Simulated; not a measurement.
# Ag2F6Rb2, a composed functional: a self-consistent calculation at fixed positions

Program: an electronic-structure code (development build), plane waves with its own PAW datasets. The cell is strained, with displaced atoms. It was generated, and needn't be a real material.

## Input

Lengths are in Å, energies in eV and positions fractional. Keys for the starting density, mixing and convergence are left out.

```yaml
crystal:
  lattice:
    - [-3.196424, 3.183254, 4.270239]
    - [3.202484, -3.181305, 4.273325]
    - [3.207945, 3.192826, -4.268776]
  atoms:
    - { symbol: Ag, position: [0.519833, 0.984043, 0.478591] }
    - { symbol: Ag, position: [0.007268, 0.492721, 0.483968] }
    - { symbol: F, position: [0.761381, 0.263515, 0.507229] }
    - { symbol: F, position: [0.259109, 0.712892, 0.474008] }
    - { symbol: Rb, position: [0.220939, 0.222781, 0.955726] }
    - { symbol: Rb, position: [0.724577, 0.743889, 0.983695] }
    - { symbol: F, position: [0.748912, 0.221463, 0.974741] }
    - { symbol: F, position: [0.236254, 0.272641, 0.461905] }
    - { symbol: F, position: [0.295757, 0.791719, 0.075214] }
    - { symbol: F, position: [0.778537, 0.736454, 0.50884] }
kpoints:
  mp_grid: { grid: [4, 4, 4], shift: [0.0, 0.5, 0.5] }
magnetization:
  spin_polarized: false
scf:
  occupations: { method: fermi_dirac, width: 0.128 }
  lower_state_search: "off"
hamiltonian:
  pseudopotentials: { kind: paw }
  xc:
    exchange: { pbe: { weight: 1.0, kappa: 0.736, mu: 0.2399 } }
    correlation: lyp
basis:
  ecutwfc: 420
```

## Result

- Free energy: -26624.1171 eV per cell, -2662.4117 eV per atom (its zero depends on the PAW datasets)
- Energy extrapolated to zero smearing: -26624.0524 eV per cell
- Valence electrons: 98
- k-points at the start of the run: 32
- Spin: not polarised

Electrons near each atom are the smooth valence density's integral over a sphere (radii in Å: Ag 1.40, F 0.96, Rb 1.40). The spheres may overlap, only waves up to 11 Å⁻¹ are summed, and the values aren't ionic charges.

| Atom | Electrons |
|---|---|
| Ag 1 | 18.23 |
| Ag 2 | 18.06 |
| F 3 | 6.67 |
| F 4 | 6.66 |
| Rb 5 | 7.43 |
| Rb 6 | 7.43 |
| F 7 | 6.65 |
| F 8 | 6.66 |
| F 9 | 6.74 |
| F 10 | 6.66 |

Long-wave Fourier components of the smooth valence density, as the integral over the cell of the density times exp(-iG·r), in electrons:

| h k l | d, Å | Re | Im |
|---|---|---|---|
| 0 1 0 | 5.131 | 0.11 | 0.69 |
| 1 0 -1 | 5.124 | 2.30 | -1.85 |
| 1 0 0 | 5.111 | 0.19 | 1.49 |
| 0 1 -1 | 5.109 | 2.56 | -0.88 |
| 0 0 1 | 4.529 | -32.0 | -5.09 |
| 1 -1 0 | 4.513 | -31.0 | 8.42 |
| 1 1 -1 | 4.272 | 30.6 | -6.68 |
| 1 -1 -1 | 3.205 | 22.9 | -9.67 |
| 1 -1 1 | 3.188 | 24.8 | 2.31 |
| 1 1 0 | 3.110 | -23.9 | -2.97 |
| 1 1 -2 | 3.105 | -22.0 | 10.1 |
| 0 2 -1 | 3.103 | -24.2 | -2.29 |
| 2 0 -1 | 3.101 | -22.3 | 3.16 |
| 0 1 1 | 2.720 | 8.71 | -1.43 |

This state isn't known to be the ground state.
